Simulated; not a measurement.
# ScSbPt, r2SCAN: a self-consistent calculation at fixed positions

Program: an electronic-structure code (development build), plane waves with its own PAW datasets. The cell is a known structure type with other elements put in, then strained and with its atoms displaced. It was generated, and needn't be a real material.

## Input

Lengths are in Å, energies in eV and positions fractional. Keys for the starting density, mixing and convergence are left out.

```yaml
crystal:
  lattice:
    - [-0.00168, 3.190479, 3.188069]
    - [3.180891, 0.00651, 3.17988]
    - [3.197264, 3.198663, -0.009864]
  atoms:
    - { symbol: Sc, position: [0.511945, 0.489923, 0.501917] }
    - { symbol: Sb, position: [0.99226, 0.007221, 0.009399] }
    - { symbol: Pt, position: [0.249111, 0.254112, 0.244388] }
kpoints:
  mp_grid: { grid: [5, 5, 5], shift: [0.5, 0.5, 0.0] }
magnetization:
  spin_polarized: false
scf:
  occupations: { method: fermi_dirac }
  lower_state_search: "off"
hamiltonian:
  pseudopotentials: { kind: paw }
  xc: r2scan
basis:
  ecutwfc: 500
```

## Result

- Free energy: -21180.4123 eV per cell, -7060.1374 eV per atom (its zero depends on the PAW datasets)
- Energy extrapolated to zero smearing: -21180.4119 eV per cell
- Valence electrons: 44
- k-points at the start of the run: 63
- Spin: not polarised

Electrons near each atom are the smooth valence density's integral over a sphere (radii in Å: Sc 1.40, Sb 1.40, Pt 1.40). The spheres may overlap, only waves up to 11 Å⁻¹ are summed, and the values aren't ionic charges.

| Atom | Electrons |
|---|---|
| Sc 1 | 9.56 |
| Sb 2 | 13.23 |
| Pt 3 | 17.22 |

Long-wave Fourier components of the smooth valence density, as the integral over the cell of the density times exp(-iG·r), in electrons:

| h k l | d, Å | Re | Im |
|---|---|---|---|
| 0 0 1 | 3.697 | 3.43 | -13.4 |
| 1 0 0 | 3.684 | 3.07 | -11.8 |
| 1 1 1 | 3.682 | 2.76 | 12.4 |
| 0 1 0 | 3.672 | 2.64 | -13.7 |
| 1 0 1 | 3.191 | 4.41 | -1.15 |
| 0 1 1 | 3.190 | 4.36 | -0.74 |
| 1 1 0 | 3.189 | 4.42 | 0.18 |
| 1 0 -1 | 2.262 | 19.1 | 0.19 |
| 1 1 2 | 2.261 | 19.1 | -0.54 |
| 0 1 -1 | 2.256 | 19.1 | -0.02 |
| 2 1 1 | 2.255 | 19.1 | -0.35 |
| 1 -1 0 | 2.251 | 19.0 | 0.22 |
| 1 2 1 | 2.249 | 19.0 | -0.57 |
| 0 1 2 | 1.929 | 1.39 | 4.77 |

This state isn't known to be the ground state.
